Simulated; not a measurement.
# Th4Ge8Pd8, PBE: a self-consistent calculation at fixed positions

Program: an electronic-structure code (development build), plane waves with its own PAW datasets. The cell is disordered. It was generated, and needn't be a real material.

## Input

Lengths are in Å, energies in eV and positions fractional. Keys for the starting density, mixing and convergence are left out.

```yaml
crystal:
  lattice:
    - [6.739653, -0.567321, -0.292702]
    - [-0.682805, 8.258099, 0.266702]
    - [0.138395, 0.447954, 7.76326]
  atoms:
    - { symbol: Th, position: [0.413916, 0.818891, 0.075225] }
    - { symbol: Th, position: [0.113615, 0.444519, 0.035763] }
    - { symbol: Th, position: [0.213156, 0.015503, 0.601844] }
    - { symbol: Th, position: [0.414732, 0.621903, 0.704613] }
    - { symbol: Ge, position: [0.814044, 0.33738, 0.302041] }
    - { symbol: Ge, position: [0.89625, 0.213432, 0.740384] }
    - { symbol: Ge, position: [0.1344, 0.3489, 0.487449] }
    - { symbol: Ge, position: [0.531768, 0.289871, 0.520524] }
    - { symbol: Ge, position: [0.490383, 0.339075, 0.163777] }
    - { symbol: Ge, position: [0.865736, 0.770422, 0.599783] }
    - { symbol: Ge, position: [0.022767, 0.799939, 0.889127] }
    - { symbol: Ge, position: [0.138881, 0.643194, 0.396773] }
    - { symbol: Pd, position: [0.176209, 0.12103, 0.22294] }
    - { symbol: Pd, position: [0.647857, 0.973324, 0.649264] }
    - { symbol: Pd, position: [0.527387, 0.568069, 0.354574] }
    - { symbol: Pd, position: [0.692823, 0.400241, 0.885795] }
    - { symbol: Pd, position: [0.847381, 0.481174, 0.575248] }
    - { symbol: Pd, position: [0.779007, 0.638913, 0.101533] }
    - { symbol: Pd, position: [0.566904, 0.070786, 0.322324] }
    - { symbol: Pd, position: [0.381378, 0.163653, 0.924561] }
kpoints:
  mp_grid: { grid: [3, 3, 3], shift: [0.0, 0.5, 0.0] }
magnetization:
  spin_polarized: false
scf:
  occupations: { method: fermi_dirac }
  lower_state_search: "off"
hamiltonian:
  pseudopotentials: { kind: paw }
  xc: pbe
basis:
  ecutwfc: 420
```

## Result

- Free energy: -143080.1453 eV per cell, -7154.0073 eV per atom (its zero depends on the PAW datasets)
- Energy extrapolated to zero smearing: -143079.9453 eV per cell
- Valence electrons: 304
- k-points at the start of the run: 14
- Spin: not polarised

Electrons near each atom are the smooth valence density's integral over a sphere (radii in Å: Th 1.40, Ge 1.40, Pd 1.40). The spheres may overlap, only waves up to 11 Å⁻¹ are summed, and the values aren't ionic charges.

| Atom | Electrons |
|---|---|
| Th 1 | 8.53 |
| Th 2 | 8.60 |
| Th 3 | 8.64 |
| Th 4 | 8.59 |
| Ge 5 | 13.26 |
| Ge 6 | 12.97 |
| Ge 7 | 13.16 |
| Ge 8 | 13.18 |
| Ge 9 | 13.33 |
| Ge 10 | 13.16 |
| Ge 11 | 13.02 |
| Ge 12 | 13.01 |
| Pd 13 | 17.26 |
| Pd 14 | 17.36 |
| Pd 15 | 17.47 |
| Pd 16 | 17.44 |
| Pd 17 | 17.72 |
| Pd 18 | 17.31 |
| Pd 19 | 17.41 |
| Pd 20 | 17.32 |

Long-wave Fourier components of the smooth valence density, as its integral over the cell times exp(-iG·r), in electrons:

| h k l | d, Å | Re | Im |
|---|---|---|---|
| 0 1 0 | 8.145 | -30.4 | -33.5 |
| 0 0 1 | 7.746 | -26.0 | -8.00 |
| 1 0 0 | 6.674 | -18.0 | 26.7 |
| 0 1 1 | 5.865 | -5.55 | 19.3 |
| 1 -1 0 | 5.638 | -7.10 | -50.5 |
| 0 1 -1 | 5.391 | 16.3 | -13.2 |
| 1 0 -1 | 5.096 | 14.5 | -33.0 |
| 1 0 1 | 5.017 | -25.4 | 9.48 |
| 1 1 0 | 4.790 | -17.7 | -5.61 |
| 1 -1 -1 | 4.723 | 21.4 | -21.2 |
| 1 -1 1 | 4.411 | 11.7 | -36.5 |
| 1 1 1 | 4.145 | -7.29 | -6.11 |
| 0 2 0 | 4.073 | -7.66 | -10.0 |
| 1 1 -1 | 4.006 | 11.8 | -15.7 |

This state isn't known to be the ground state.
